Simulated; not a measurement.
# AuZn2Cu, PBEsol: a self-consistent calculation at fixed positions

Program: an electronic-structure code (development build), plane waves with its own PAW datasets. The cell is strained, with displaced atoms. It was generated, and needn't be a real material.

## Input

Lengths are in Å, energies in eV and positions fractional. Keys for the starting density, mixing and convergence are left out.

```yaml
crystal:
  lattice:
    - [-0.108458, 3.136492, 3.11464]
    - [3.196393, 0.02376, 2.982422]
    - [3.123529, 2.93141, 0.096624]
  atoms:
    - { symbol: Au, position: [0.066812, 0.858043, 0.074878] }
    - { symbol: Zn, position: [0.227448, 0.248836, 0.269524] }
    - { symbol: Zn, position: [0.743747, 0.684715, 0.771671] }
    - { symbol: Cu, position: [0.510898, 0.58534, 0.4217] }
kpoints:
  mp_grid: { grid: [5, 5, 5], shift: [0.5, 0.5, 0.0] }
magnetization:
  spin_polarized: false
scf:
  occupations: { method: fermi_dirac, width: 0.0132 }
  lower_state_search: "off"
hamiltonian:
  pseudopotentials: { kind: paw }
  xc: pbesol
basis:
  ecutwfc: 420
```

## Result

- Free energy: -26156.8117 eV per cell, -6539.2029 eV per atom (its zero depends on the PAW datasets)
- Energy extrapolated to zero smearing: -26156.8114 eV per cell
- Valence electrons: 62
- k-points at the start of the run: 63
- Spin: not polarised

Electrons near each atom are the smooth valence density's integral over a sphere (radii in Å: Au 1.40, Zn 1.40, Cu 1.40). The spheres may overlap, only waves up to 11 Å⁻¹ are summed, and the values aren't ionic charges.

| Atom | Electrons |
|---|---|
| Au 1 | 18.24 |
| Zn 2 | 11.76 |
| Zn 3 | 11.56 |
| Cu 4 | 18.77 |

Long-wave Fourier components of the smooth valence density, as its integral over the cell times exp(-iG·r), in electrons:

| h k l | d, Å | Re | Im |
|---|---|---|---|
| 1 0 0 | 3.723 | -2.32 | -4.42 |
| 1 1 1 | 3.559 | 0.42 | 2.23 |
| 0 1 0 | 3.506 | -8.63 | 17.5 |
| 0 0 1 | 3.401 | -1.87 | -13.2 |
| 0 1 1 | 3.210 | 9.17 | 3.05 |
| 1 0 1 | 3.012 | 3.79 | -2.48 |
| 1 1 0 | 2.994 | 6.42 | -7.89 |
| 1 -1 0 | 2.262 | 26.6 | -4.14 |
| 2 1 1 | 2.208 | 32.7 | -1.99 |
| 1 0 -1 | 2.198 | 31.7 | -3.07 |
| 1 2 1 | 2.180 | 26.5 | 3.66 |
| 1 1 2 | 2.136 | 31.2 | 1.44 |
| 0 1 -1 | 2.047 | 19.3 | 1.38 |
| 1 -1 -1 | 1.963 | -9.76 | -4.83 |

This state isn't known to be the ground state.
